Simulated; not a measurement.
# O8V2Cr2, PBE +U: a self-consistent calculation at fixed positions

Program: an electronic-structure code (development build), plane waves with its own PAW datasets. The cell is a known structure type with other elements put in, at an estimated volume. It was generated, and needn't be a real material.

## Input

Lengths are in Å, energies in eV and positions fractional. Keys for the starting density, mixing and convergence are left out.

```yaml
crystal:
  lattice:
    - [0.0, 3.64339864, 0.0]
    - [6.08177801, -1.82169932, 0.0]
    - [1.95334668, 0.0, -6.04768011]
  atoms:
    - { symbol: O, position: [0.11344, 0.27468, 0.4853] }
    - { symbol: O, position: [0.83876, 0.72532, 0.5147] }
    - { symbol: O, position: [0.25313, 0.51886, 0.8539] }
    - { symbol: O, position: [0.73427, 0.48114, 0.1461] }
    - { symbol: V, position: [0.10317, 0.20634, 0.76946] }
    - { symbol: V, position: [0.89683, 0.79366, 0.23054] }
    - { symbol: O, position: [0.37116, 0.72492, 0.201] }
    - { symbol: O, position: [0.64624, 0.27508, 0.799] }
    - { symbol: O, position: [0.08013, 0.10966, 0.1391] }
    - { symbol: O, position: [0.97047, 0.89034, 0.8609] }
    - { symbol: Cr, position: [0.20479, 0.39422, 0.18645] }
    - { symbol: Cr, position: [0.81057, 0.60578, 0.81355] }
kpoints:
  mp_grid: { grid: [5, 3, 3], shift: [0.0, 0.5, 0.5] }
magnetization:
  spin_polarized: true
scf:
  occupations: { method: cold, width: 0.0254 }
hamiltonian:
  pseudopotentials: { kind: paw }
  xc: pbe
  hubbard:
    projectors: all-electron-ortho-atomic
    sites:
      - { species: Cr, l: d, u_eff: 1.77 }
      - { species: V, l: d, u_eff: 5.77 }
basis:
  ecutwfc: 420
```

## Result

- Free energy: -17111.2725 eV per cell, -1425.9394 eV per atom (its zero depends on the PAW datasets)
- Energy extrapolated to zero smearing: -17111.2725 eV per cell
- Valence electrons: 102
- k-points at the start of the run: 23
- Spin: collinear
- Total spin moment of the cell: about 6.0 μB

Electrons near each atom are the smooth valence density's integral over a sphere (radii in Å: O 0.95, V 1.40, Cr 1.40). The spheres may overlap, only waves up to 11 Å⁻¹ are summed, and the values aren't ionic charges. The spin moments are the program's own, from other spheres that don't overlap.

| Atom | Electrons | Spin moment, μB |
|---|---|---|
| O 1 | 5.76 | -0.17 |
| O 2 | 5.75 | -0.17 |
| O 3 | 5.81 | -0.05 |
| O 4 | 5.81 | -0.05 |
| V 5 | 13.57 | 0.85 |
| V 6 | 13.57 | 0.85 |
| O 7 | 5.77 | -0.12 |
| O 8 | 5.77 | -0.12 |
| O 9 | 5.73 | -0.24 |
| O 10 | 5.73 | -0.24 |
| Cr 11 | 14.73 | 1.88 |
| Cr 12 | 14.73 | 1.88 |

Long-wave Fourier components of the smooth valence density, as its integral over the cell times exp(-iG·r), in electrons:

| h k l | d, Å | Re | Im |
|---|---|---|---|
| 0 0 1 | 6.048 | 18.5 | 0.00 |
| 0 1 0 | 5.787 | -19.0 | 0.00 |
| 0 1 1 | 5.023 | 3.45 | 0.00 |
| 0 1 -1 | 3.657 | -14.3 | 0.00 |
| 1 0 0 | 3.475 | 29.0 | -0.48 |
| 1 -1 0 | 3.475 | 29.0 | -0.48 |
| 1 0 1 | 3.141 | -7.44 | -0.04 |
| 1 -1 -1 | 3.141 | -7.44 | -0.04 |
| 0 1 2 | 3.099 | 2.52 | 0.00 |
| 0 0 2 | 3.024 | -31.1 | 0.00 |
| 0 2 1 | 2.993 | 29.7 | 0.00 |
| 1 0 -1 | 2.900 | 9.83 | -3.35 |
| 1 -1 1 | 2.900 | 9.83 | -3.35 |
| 0 2 0 | 2.894 | -15.7 | 0.00 |

This state isn't known to be the ground state.
